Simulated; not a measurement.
# Ho2Si4Co2, PBE: a self-consistent calculation at fixed positions

Program: an electronic-structure code (development build), plane waves with its own PAW datasets. The cell is strained, with displaced atoms. It was generated, and needn't be a real material.

## Input

Lengths are in Å, energies in eV and positions fractional. Keys for the starting density, mixing and convergence are left out.

```yaml
crystal:
  lattice:
    - [4.045656, 0.011503, -0.008757]
    - [1.999348, -8.182507, -0.022454]
    - [0.008672, -0.00877, -3.979609]
  atoms:
    - { symbol: Ho, position: [0.117053, 0.801955, 0.705105], spin: 4.0 }
    - { symbol: Ho, position: [0.893782, 0.207746, 0.240339], spin: -4.0 }
    - { symbol: Si, position: [0.239833, 0.478853, 0.19428] }
    - { symbol: Si, position: [0.811391, 0.511455, 0.711875] }
    - { symbol: Si, position: [0.426882, 0.068865, 0.713696] }
    - { symbol: Si, position: [0.532463, 0.891951, 0.263603] }
    - { symbol: Co, position: [0.72247, 0.620426, 0.237313], spin: 3.0 }
    - { symbol: Co, position: [0.302441, 0.342883, 0.740288], spin: -3.0 }
kpoints:
  mp_grid: { grid: [5, 3, 5], shift: [0.5, 0.0, 0.0] }
magnetization:
  spin_polarized: true
scf:
  occupations: { method: gaussian, width: 0.0719 }
hamiltonian:
  pseudopotentials: { kind: paw }
  xc: pbe
basis:
  ecutwfc: 420
```

## Result

- Free energy: -35438.3995 eV per cell, -4429.7999 eV per atom (its zero depends on the PAW datasets)
- Energy extrapolated to zero smearing: -35438.3857 eV per cell
- Valence electrons: 92
- k-points at the start of the run: 38
- Spin: collinear
- Total spin moment of the cell: about -0.1 μB

Electrons near each atom are the smooth valence density's integral over a sphere (radii in Å: Ho 1.40, Si 1.40, Co 1.39). The spheres may overlap, only waves up to 11 Å⁻¹ are summed, and the values aren't ionic charges. The spin moments are the program's own, from other spheres that don't overlap.

| Atom | Electrons | Spin moment, μB |
|---|---|---|
| Ho 1 | 18.98 | 3.65 |
| Ho 2 | 18.89 | -3.67 |
| Si 3 | 3.91 | 0.00 |
| Si 4 | 3.98 | 0.00 |
| Si 5 | 3.64 | 0.00 |
| Si 6 | 3.65 | 0.00 |
| Co 7 | 17.43 | 0.00 |
| Co 8 | 17.29 | -0.07 |

Long-wave Fourier components of the smooth valence density, as its integral over the cell times exp(-iG·r), in electrons:

| h k l | d, Å | Re | Im |
|---|---|---|---|
| 0 1 0 | 8.188 | -10.4 | -2.24 |
| 0 2 0 | 4.094 | -25.8 | 1.20 |
| 0 0 1 | 3.980 | -3.65 | -0.58 |
| 1 0 0 | 3.933 | 14.4 | -0.91 |
| 1 1 0 | 3.922 | 5.03 | -3.14 |
| 0 1 1 | 3.586 | -8.04 | -0.22 |
| 0 1 -1 | 3.573 | 3.79 | -6.73 |
| 1 -1 0 | 3.259 | 10.1 | -4.52 |
| 1 2 0 | 3.241 | 17.7 | 3.93 |
| 0 2 1 | 2.860 | -33.3 | -7.83 |
| 0 2 -1 | 2.847 | 38.2 | -0.22 |
| 1 0 1 | 2.802 | 36.9 | 1.68 |
| 1 1 1 | 2.801 | -34.4 | -3.60 |
| 1 0 -1 | 2.793 | -40.3 | 6.45 |

This state isn't known to be the ground state. An open f shell has many self-consistent states, and a run often ends in a higher one.
